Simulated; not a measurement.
# Se4Mo2, LDA with spin-orbit coupling: a self-consistent calculation at fixed positions

Program: an electronic-structure code (development build), plane waves with its own PAW datasets. The cell is strained, with displaced atoms. It was generated, and needn't be a real material.

## Input

Lengths are in Å, energies in eV and positions fractional. Keys for the starting density, mixing and convergence are left out.

```yaml
crystal:
  lattice:
    - [1.583626, 2.772589, -0.015044]
    - [-1.73707, 2.86118, -0.03489]
    - [0.077864, -0.113107, 12.573536]
  atoms:
    - { symbol: Se, position: [0.418352, 0.261451, 0.615372] }
    - { symbol: Se, position: [0.576809, 0.788113, 0.125126] }
    - { symbol: Se, position: [0.282126, 0.28778, 0.849216] }
    - { symbol: Se, position: [0.658551, 0.61663, 0.402728] }
    - { symbol: Mo, position: [0.371701, 0.32886, 0.271128], spin: 2, spin_axis: [0.00619, -0.009, 0.99994] }
    - { symbol: Mo, position: [0.750876, 0.553954, 0.735536], spin: 2, spin_axis: [0.00619, -0.009, 0.99994] }
kpoints:
  mp_grid: { grid: [6, 6, 2], shift: [0.0, 0.0, 0.5] }
magnetization:
  noncollinear: true
  spin_orbit: true
scf:
  occupations: { method: fermi_dirac }
hamiltonian:
  pseudopotentials: { kind: paw_fr }
  xc: lda
basis:
  ecutwfc: 420
```

## Result

- Free energy: -31222.3937 eV per cell, -5203.7323 eV per atom (its zero depends on the PAW datasets)
- Energy extrapolated to zero smearing: -31222.3836 eV per cell
- Valence electrons: 92
- k-points at the start of the run: 72
- Spin: spinor wavefunctions, with every site's spin moment under 0.01 μB

Electrons near each atom are the smooth valence density's integral over a sphere (radii in Å: Se 1.40, Mo 1.40). The spheres may overlap, only waves up to 11 Å⁻¹ are summed, and the values aren't ionic charges.

| Atom | Electrons |
|---|---|
| Se 1 | 15.43 |
| Se 2 | 15.02 |
| Se 3 | 15.71 |
| Se 4 | 15.26 |
| Mo 5 | 12.80 |
| Mo 6 | 13.50 |

Long-wave Fourier components of the smooth valence density, as its integral over the cell times exp(-iG·r), in electrons:

| h k l | d, Å | Re | Im |
|---|---|---|---|
| 0 0 1 | 12.571 | -7.31 | 3.07 |
| 0 0 2 | 6.286 | -21.3 | -0.53 |
| 0 0 3 | 4.191 | -4.12 | -7.56 |
| 0 0 4 | 3.143 | -25.0 | -3.40 |
| 0 1 0 | 2.927 | -19.5 | -7.69 |
| 0 1 -1 | 2.863 | -9.43 | 7.28 |
| 0 1 1 | 2.839 | 26.1 | 0.67 |
| 1 1 0 | 2.813 | -27.1 | -4.21 |
| 1 0 0 | 2.792 | -30.8 | 0.30 |
| 1 1 -1 | 2.756 | 2.66 | 3.23 |
| 1 1 1 | 2.736 | -12.9 | -6.82 |
| 1 0 1 | 2.727 | 12.1 | 1.07 |
| 1 0 -1 | 2.725 | -3.56 | -12.5 |
| 0 1 -2 | 2.673 | 2.79 | 18.3 |

This state isn't known to be the ground state.
